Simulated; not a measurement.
# Bi4Se4S4P, PBE: a self-consistent calculation at fixed positions

Program: an electronic-structure code (development build), plane waves with its own PAW datasets. The cell is a crystal's, with a point defect. It was generated, and needn't be a real material.

## Input

Lengths are in Å, energies in eV and positions fractional. Keys for the starting density, mixing and convergence are left out.

```yaml
crystal:
  lattice:
    - [7.80685, 0.005074, -0.002848]
    - [0.006088, 9.361982, 0.004201]
    - [-0.001394, 0.001714, 3.818792]
  atoms:
    - { symbol: Bi, position: [0.13102, 0.1288, 0.231601] }
    - { symbol: Bi, position: [0.855509, 0.859183, 0.756891] }
    - { symbol: Bi, position: [0.621582, 0.366496, 0.234823] }
    - { symbol: Bi, position: [0.385943, 0.623848, 0.735595] }
    - { symbol: Se, position: [0.488325, 0.811231, 0.227918] }
    - { symbol: Se, position: [0.529289, 0.180608, 0.785698] }
    - { symbol: Se, position: [0.994639, 0.691819, 0.253118] }
    - { symbol: Se, position: [0.024841, 0.311499, 0.745867] }
    - { symbol: S, position: [0.823135, 0.042837, 0.282631] }
    - { symbol: S, position: [0.146047, 0.953074, 0.714615] }
    - { symbol: S, position: [0.313963, 0.477628, 0.271264] }
    - { symbol: S, position: [0.66649, 0.535345, 0.768832] }
    - { symbol: P, position: [0.571531, 0.870934, 0.726829] }
kpoints:
  mp_grid: { grid: [3, 2, 5], shift: [0.5, 0.0, 0.0] }
magnetization:
  spin_polarized: false
scf:
  occupations: { method: fermi_dirac }
  lower_state_search: "off"
hamiltonian:
  pseudopotentials: { kind: paw }
  xc: pbe
basis:
  ecutwfc: 420
```

## Result

- Free energy: -75817.6101 eV per cell, -5832.1239 eV per atom (its zero depends on the PAW datasets)
- Energy extrapolated to zero smearing: -75817.4931 eV per cell
- Valence electrons: 153
- k-points at the start of the run: 16
- Spin: not polarised

Electrons near each atom are the smooth valence density's integral over a sphere (radii in Å: Bi 1.40, Se 1.40, S 1.32, P 1.39). The spheres may overlap, only waves up to 11 Å⁻¹ are summed, and the values aren't ionic charges.

| Atom | Electrons |
|---|---|
| Bi 1 | 12.93 |
| Bi 2 | 13.21 |
| Bi 3 | 12.97 |
| Bi 4 | 13.22 |
| Se 5 | 15.69 |
| Se 6 | 15.01 |
| Se 7 | 14.96 |
| Se 8 | 14.97 |
| S 9 | 5.45 |
| S 10 | 5.52 |
| S 11 | 5.56 |
| S 12 | 5.62 |
| P 13 | 5.49 |

Long-wave Fourier components of the smooth valence density, as its integral over the cell times exp(-iG·r), in electrons:

| h k l | d, Å | Re | Im |
|---|---|---|---|
| 0 1 0 | 9.362 | 3.00 | 4.27 |
| 1 0 0 | 7.807 | -5.18 | 3.12 |
| 1 1 0 | 6.000 | 6.58 | 0.57 |
| 1 -1 0 | 5.992 | 9.89 | 6.06 |
| 0 2 0 | 4.681 | -26.6 | 1.88 |
| 1 2 0 | 4.017 | -21.7 | -2.70 |
| 1 -2 0 | 4.012 | 18.1 | -0.87 |
| 2 0 0 | 3.903 | 41.2 | -9.34 |
| 0 0 1 | 3.819 | 3.53 | 2.58 |
| 2 1 0 | 3.604 | -33.2 | -0.40 |
| 2 -1 0 | 3.601 | 32.4 | -4.63 |
| 0 1 1 | 3.537 | 13.8 | -1.59 |
| 0 1 -1 | 3.535 | -11.0 | -3.61 |
| 1 0 -1 | 3.431 | -0.66 | 4.14 |

This state isn't known to be the ground state.
